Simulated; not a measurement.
# Re4Ge4Tm4, PBE: a self-consistent calculation at fixed positions

Program: an electronic-structure code (development build), plane waves with its own PAW datasets. The cell is a known structure type with other elements put in, then strained and with its atoms displaced. It was generated, and needn't be a real material.

## Input

Lengths are in Å, energies in eV and positions fractional. Keys for the starting density, mixing and convergence are left out.

```yaml
crystal:
  lattice:
    - [7.018903, 0.128038, 0.033304]
    - [0.074765, 4.154291, -0.001649]
    - [0.038524, -0.003266, 8.158684]
  atoms:
    - { symbol: Re, position: [0.148832, 0.301188, 0.06311] }
    - { symbol: Re, position: [0.366793, 0.725814, 0.544798] }
    - { symbol: Re, position: [0.645662, 0.25759, 0.442646] }
    - { symbol: Re, position: [0.893837, 0.75136, 0.94291] }
    - { symbol: Ge, position: [0.250669, 0.247493, 0.392374] }
    - { symbol: Ge, position: [0.252617, 0.705293, 0.876452] }
    - { symbol: Ge, position: [0.763213, 0.269653, 0.126885] }
    - { symbol: Ge, position: [0.74969, 0.765918, 0.642574] }
    - { symbol: Tm, position: [0.01339, 0.266615, 0.702266] }
    - { symbol: Tm, position: [0.471929, 0.737942, 0.153171] }
    - { symbol: Tm, position: [0.568768, 0.264608, 0.815223] }
    - { symbol: Tm, position: [0.969782, 0.794521, 0.289267] }
kpoints:
  mp_grid: { grid: [3, 4, 3], shift: [0.0, 0.0, 0.5] }
magnetization:
  spin_polarized: false
scf:
  occupations: { method: fermi_dirac }
  lower_state_search: "off"
hamiltonian:
  pseudopotentials: { kind: paw }
  xc: pbe
basis:
  ecutwfc: 420
```

## Result

- Free energy: -112298.2352 eV per cell, -9358.1863 eV per atom (its zero depends on the PAW datasets)
- Energy extrapolated to zero smearing: -112297.4577 eV per cell
- Valence electrons: 208
- k-points at the start of the run: 19
- Spin: not polarised

Electrons near each atom are the smooth valence density's integral over a sphere (radii in Å: Re 1.40, Ge 1.40, Tm 1.40). The spheres may overlap, only waves up to 11 Å⁻¹ are summed, and the values aren't ionic charges.

| Atom | Electrons |
|---|---|
| Re 1 | 13.60 |
| Re 2 | 13.43 |
| Re 3 | 13.38 |
| Re 4 | 13.66 |
| Ge 5 | 13.16 |
| Ge 6 | 13.31 |
| Ge 7 | 13.21 |
| Ge 8 | 13.17 |
| Tm 9 | 20.98 |
| Tm 10 | 20.96 |
| Tm 11 | 20.96 |
| Tm 12 | 21.01 |

Long-wave Fourier components of the smooth valence density, as its integral over the cell times exp(-iG·r), in electrons:

| h k l | d, Å | Re | Im |
|---|---|---|---|
| 0 0 1 | 8.158 | 8.87 | 2.11 |
| 1 0 0 | 7.015 | 3.95 | 5.50 |
| 1 0 1 | 5.344 | -3.63 | -0.18 |
| 1 0 -1 | 5.294 | 7.80 | 0.69 |
| 0 1 0 | 4.152 | -8.72 | -0.55 |
| 0 0 2 | 4.079 | -17.5 | -4.70 |
| 0 1 -1 | 3.702 | -26.9 | 12.4 |
| 0 1 1 | 3.699 | 13.1 | -0.10 |
| 1 1 0 | 3.631 | 11.7 | 5.00 |
| 1 0 2 | 3.541 | 0.32 | -9.70 |
| 1 -1 0 | 3.518 | -1.47 | 7.91 |
| 1 0 -2 | 3.512 | -25.7 | -14.0 |
| 2 0 0 | 3.508 | 14.0 | -1.07 |
| 1 1 1 | 3.322 | 7.72 | 0.21 |

This state isn't known to be the ground state.
